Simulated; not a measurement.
# O8Ga2P2, r2SCAN: a self-consistent calculation at fixed positions

Program: an electronic-structure code (development build), plane waves with its own PAW datasets. The cell matches entry 1532560 of the Crystallography Open Database, at 1.032 times its volume per atom.

## Input

Lengths are in Å, energies in eV and positions fractional. Keys for the starting density, mixing and convergence are left out.

```yaml
crystal:
  lattice:
    - [3.530297, 3.517565, 0.0]
    - [3.530297, -3.517565, 0.0]
    - [0.0, 0.0, -6.949243]
  atoms:
    - { symbol: O, position: [0.228, 0.176, 0.813] }
    - { symbol: O, position: [0.772, 0.824, 0.313] }
    - { symbol: O, position: [0.176, 0.228, 0.187] }
    - { symbol: O, position: [0.824, 0.772, 0.687] }
    - { symbol: O, position: [0.612, 0.27, 0.031] }
    - { symbol: O, position: [0.388, 0.73, 0.531] }
    - { symbol: O, position: [0.27, 0.612, 0.969] }
    - { symbol: O, position: [0.73, 0.388, 0.469] }
    - { symbol: Ga, position: [0.186, 0.814, 0.75] }
    - { symbol: Ga, position: [0.814, 0.186, 0.25] }
    - { symbol: P, position: [0.316, 0.316, 0.0] }
    - { symbol: P, position: [0.684, 0.684, 0.5] }
kpoints:
  mp_grid: { grid: [4, 4, 3], shift: [0.5, 0.5, 0.0] }
magnetization:
  spin_polarized: false
scf:
  occupations: { method: gaussian, width: 0.0341 }
  lower_state_search: "off"
hamiltonian:
  pseudopotentials: { kind: paw }
  xc: r2scan
basis:
  ecutwfc: 500
```

## Result

- Free energy: -13654.0463 eV per cell, -1137.8372 eV per atom (its zero depends on the PAW datasets)
- Energy extrapolated to zero smearing: -13654.0463 eV per cell
- Valence electrons: 84
- k-points at the start of the run: 12
- Spin: not polarised

Electrons near each atom are the smooth valence density's integral over a sphere (radii in Å: O 0.95, Ga 1.40, P 1.39). The spheres may overlap, only waves up to 11 Å⁻¹ are summed, and the values aren't ionic charges.

| Atom | Electrons |
|---|---|
| O 1 | 5.95 |
| O 2 | 5.95 |
| O 3 | 5.95 |
| O 4 | 5.95 |
| O 5 | 5.98 |
| O 6 | 5.98 |
| O 7 | 5.98 |
| O 8 | 5.98 |
| Ga 9 | 12.92 |
| Ga 10 | 12.92 |
| P 11 | 10.06 |
| P 12 | 10.06 |

Long-wave Fourier components of the smooth valence density, as its integral over the cell times exp(-iG·r), in electrons:

| h k l | d, Å | Re | Im |
|---|---|---|---|
| 0 1 0 | 4.984 | 2.64 | 0.00 |
| 1 0 0 | 4.984 | 2.64 | 0.00 |
| 0 1 1 | 4.050 | -22.7 | -15.5 |
| 0 1 -1 | 4.050 | 22.7 | -15.5 |
| 1 0 1 | 4.050 | 22.7 | -15.5 |
| 1 0 -1 | 4.050 | -22.7 | -15.5 |
| 1 1 0 | 3.530 | 14.8 | 0.00 |
| 1 -1 0 | 3.518 | -1.55 | 0.00 |
| 0 0 2 | 3.475 | -10.8 | 0.00 |
| 1 1 1 | 3.147 | 0.00 | 10.6 |
| 1 1 -1 | 3.147 | 0.00 | 10.6 |
| 1 -1 1 | 3.138 | 15.5 | 0.00 |
| 1 -1 -1 | 3.138 | -15.5 | 0.00 |
| 0 1 2 | 2.850 | -18.8 | -0.20 |

This state isn't known to be the ground state.
